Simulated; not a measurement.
# Ta2F7SrLi2, r2SCAN: a self-consistent calculation at fixed positions

Program: an electronic-structure code (development build), plane waves with its own PAW datasets. The cell is a known structure type with other elements put in, at an estimated volume, with no exact symmetry. It was generated, and needn't be a real material.

## Input

Lengths are in Å, energies in eV and positions fractional. Keys for the starting density, mixing and convergence are left out.

```yaml
crystal:
  lattice:
    - [0.02445485, 4.02911858, -0.16669681]
    - [4.24321158, 0.02445485, 0.08341638]
    - [1.94165291, 2.41083163, -9.96263028]
  atoms:
    - { symbol: Ta, position: [0.359209, 0.414767, 0.237755] }
    - { symbol: Ta, position: [0.643338, 0.649095, 0.76333] }
    - { symbol: F, position: [0.319269, 0.250706, 0.443919] }
    - { symbol: F, position: [0.690156, 0.688993, 0.565821] }
    - { symbol: F, position: [0.552178, 0.112474, 0.811022] }
    - { symbol: F, position: [0.109387, 0.514381, 0.814651] }
    - { symbol: F, position: [0.447902, 0.942688, 0.188744] }
    - { symbol: F, position: [0.915487, 0.398022, 0.203318] }
    - { symbol: Sr, position: [0.024018, 0.965068, 0.006766] }
    - { symbol: F, position: [0.543731, 0.511152, 0.988195] }
    - { symbol: Li, position: [0.75124, 0.201418, 0.487073] }
    - { symbol: Li, position: [0.234414, 0.697253, 0.502125] }
kpoints:
  mp_grid: { grid: [5, 4, 2], shift: [0.0, 0.0, 0.5] }
magnetization:
  spin_polarized: false
scf:
  occupations: { method: fermi_dirac }
  lower_state_search: "off"
hamiltonian:
  pseudopotentials: { kind: paw }
  xc: r2scan
basis:
  ecutwfc: 500
```

## Result

- Free energy: -29526.5038 eV per cell, -2460.5420 eV per atom (its zero depends on the PAW datasets)
- Energy extrapolated to zero smearing: -29526.3373 eV per cell
- Valence electrons: 91
- k-points at the start of the run: 20
- Spin: not polarised

Electrons near each atom are the smooth valence density's integral over a sphere (radii in Å: Ta 1.40, F 0.96, Sr 1.40, Li 1.40). The spheres may overlap, only waves up to 11 Å⁻¹ are summed, and the values aren't ionic charges.

| Atom | Electrons |
|---|---|
| Ta 1 | 11.42 |
| Ta 2 | 11.29 |
| F 3 | 6.76 |
| F 4 | 6.78 |
| F 5 | 6.77 |
| F 6 | 6.78 |
| F 7 | 6.77 |
| F 8 | 6.83 |
| Sr 9 | 7.98 |
| F 10 | 6.74 |
| Li 11 | 2.87 |
| Li 12 | 2.80 |

Long-wave Fourier components of the smooth valence density, as its integral over the cell times exp(-iG·r), in electrons:

| h k l | d, Å | Re | Im |
|---|---|---|---|
| 0 0 1 | 9.891 | 9.24 | 0.08 |
| 0 0 2 | 4.945 | -11.1 | 1.41 |
| 0 1 0 | 4.181 | -15.8 | -0.91 |
| 0 1 1 | 4.113 | -13.1 | -0.09 |
| 1 0 1 | 4.002 | -12.1 | -0.93 |
| 1 0 0 | 3.879 | -16.3 | 0.01 |
| 0 1 -1 | 3.633 | 13.9 | 2.06 |
| 1 0 2 | 3.562 | 13.5 | -0.37 |
| 0 1 2 | 3.504 | 17.9 | 0.50 |
| 1 0 -1 | 3.316 | 14.2 | 1.37 |
| 0 0 3 | 3.297 | -21.2 | 2.21 |
| 0 1 -2 | 2.952 | -0.28 | 3.92 |
| 1 0 3 | 2.940 | 4.43 | 2.35 |
| 1 1 1 | 2.938 | 8.98 | -3.79 |

This state isn't known to be the ground state.
